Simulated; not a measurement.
# Ba2Br2F2, HSE06: a self-consistent calculation at fixed positions

Program: an electronic-structure code (development build), plane waves with its own PAW datasets. The cell matches entry 9011174 of the Crystallography Open Database, at 1.022 times its volume per atom.

## Input

Lengths are in Å, energies in eV and positions fractional. Keys for the starting density, mixing and convergence are left out.

```yaml
crystal:
  lattice:
    - [4.54162, 0.0, 0.0]
    - [0.0, 4.54162, 0.0]
    - [0.0, 0.0, 7.496494]
  atoms:
    - { symbol: Ba, position: [0.25, 0.25, 0.1911] }
    - { symbol: Ba, position: [0.75, 0.75, 0.8089] }
    - { symbol: Br, position: [0.25, 0.25, 0.6497] }
    - { symbol: Br, position: [0.75, 0.75, 0.3503] }
    - { symbol: F, position: [0.75, 0.25, 0.0] }
    - { symbol: F, position: [0.25, 0.75, 0.0] }
kpoints:
  mp_grid: { grid: [2, 2, 1], shift: [0, 0, 0] }
magnetization:
  spin_polarized: false
scf:
  occupations: { method: fermi_dirac }
hamiltonian:
  pseudopotentials: { kind: paw }
  xc: hse06
basis:
  ecutwfc: 420
```

## Result

The hybrid ran on the mesh above. Its free energy and density were then corrected to a 4×4×3 mesh, by adding the change that a PBE run showed between the two meshes.

- Free energy: -19108.9005 eV per cell, -3184.8167 eV per atom (its zero depends on the PAW datasets)
- Valence electrons: 48
- k-points at the start of the run: 3
- Spin: not polarised

Electrons near each atom are the smooth valence density's integral over a sphere (radii in Å: Ba 1.40, Br 1.40, F 0.96). The spheres may overlap, only waves up to 11 Å⁻¹ are summed, and the values aren't ionic charges.

| Atom | Electrons |
|---|---|
| Ba 1 | 7.31 |
| Ba 2 | 7.31 |
| Br 3 | 6.14 |
| Br 4 | 6.14 |
| F 5 | 6.74 |
| F 6 | 6.74 |

Long-wave Fourier components of the smooth valence density, as its integral over the cell times exp(-iG·r), in electrons:

| h k l | d, Å | Re | Im |
|---|---|---|---|
| 0 0 1 | 7.497 | 12.2 | 0.00 |
| 0 1 1 | 3.884 | -2.48 | 0.00 |
| 0 1 -1 | 3.884 | 2.48 | 0.00 |
| 1 0 1 | 3.884 | -2.48 | 0.00 |
| 1 0 -1 | 3.884 | 2.48 | 0.00 |
| 0 0 2 | 3.748 | 2.69 | 0.00 |
| 1 1 0 | 3.211 | -2.74 | 0.00 |
| 1 -1 0 | 3.211 | 2.74 | 0.00 |
| 1 1 1 | 2.952 | 11.9 | 0.00 |
| 1 1 -1 | 2.952 | 11.9 | 0.00 |
| 1 -1 1 | 2.952 | -11.9 | 0.00 |
| 1 -1 -1 | 2.952 | -11.9 | 0.00 |
| 0 1 2 | 2.891 | -9.45 | 0.00 |
| 0 1 -2 | 2.891 | 9.45 | 0.00 |

This state isn't known to be the ground state.
